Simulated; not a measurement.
# ScZn3B2, r2SCAN: a self-consistent calculation at fixed positions

Program: an electronic-structure code (development build), plane waves with its own PAW datasets. The cell is a known structure type with other elements put in, at an estimated volume, with no exact symmetry. It was generated, and needn't be a real material.

## Input

Lengths are in Å, energies in eV and positions fractional. Keys for the starting density, mixing and convergence are left out.

```yaml
crystal:
  lattice:
    - [5.48328332, 0.04503016, -0.00689353]
    - [-2.70264498, 4.8150413, -0.02516153]
    - [-0.00387552, -0.01857072, 3.0665573]
  atoms:
    - { symbol: Sc, position: [0.986137, 0.974842, 0.991748] }
    - { symbol: Zn, position: [0.491878, 0.98202, 0.483148] }
    - { symbol: Zn, position: [0.502697, 0.496607, 0.492799] }
    - { symbol: Zn, position: [0.014547, 0.494348, 0.477879] }
    - { symbol: B, position: [0.334893, 0.657994, 0.018862] }
    - { symbol: B, position: [0.681513, 0.345412, 0.011793] }
kpoints:
  mp_grid: { grid: [4, 4, 6], shift: [0.0, 0.0, 0.5] }
magnetization:
  spin_polarized: false
scf:
  occupations: { method: fermi_dirac }
  lower_state_search: "off"
hamiltonian:
  pseudopotentials: { kind: paw }
  xc: r2scan
basis:
  ecutwfc: 500
```

## Result

- Free energy: -12428.3262 eV per cell, -2071.3877 eV per atom (its zero depends on the PAW datasets)
- Energy extrapolated to zero smearing: -12428.2869 eV per cell
- Valence electrons: 53
- k-points at the start of the run: 48
- Spin: not polarised

Electrons near each atom are the smooth valence density's integral over a sphere (radii in Å: Sc 1.40, Zn 1.40, B 1.15). The spheres may overlap, only waves up to 11 Å⁻¹ are summed, and the values aren't ionic charges.

| Atom | Electrons |
|---|---|
| Sc 1 | 9.45 |
| Zn 2 | 11.59 |
| Zn 3 | 11.71 |
| Zn 4 | 11.70 |
| B 5 | 2.79 |
| B 6 | 2.67 |

Long-wave Fourier components of the smooth valence density, as its integral over the cell times exp(-iG·r), in electrons:

| h k l | d, Å | Re | Im |
|---|---|---|---|
| 0 1 0 | 4.837 | -4.36 | 1.96 |
| 1 0 0 | 4.803 | -3.85 | -0.43 |
| 1 -1 0 | 4.737 | -3.80 | 1.02 |
| 0 0 1 | 3.066 | -16.4 | -2.48 |
| 1 1 0 | 2.799 | 0.17 | 0.47 |
| 1 -2 0 | 2.760 | 0.03 | -0.83 |
| 2 -1 0 | 2.741 | 0.31 | 1.99 |
| 0 1 -1 | 2.604 | 11.9 | -0.56 |
| 1 0 -1 | 2.594 | 12.4 | 1.01 |
| 1 -1 1 | 2.579 | 12.1 | 0.44 |
| 0 1 1 | 2.576 | 11.9 | 1.45 |
| 1 0 1 | 2.575 | 11.9 | 1.95 |
| 1 -1 -1 | 2.570 | 11.6 | -3.39 |
| 0 2 0 | 2.418 | 26.1 | 4.11 |

This state isn't known to be the ground state.
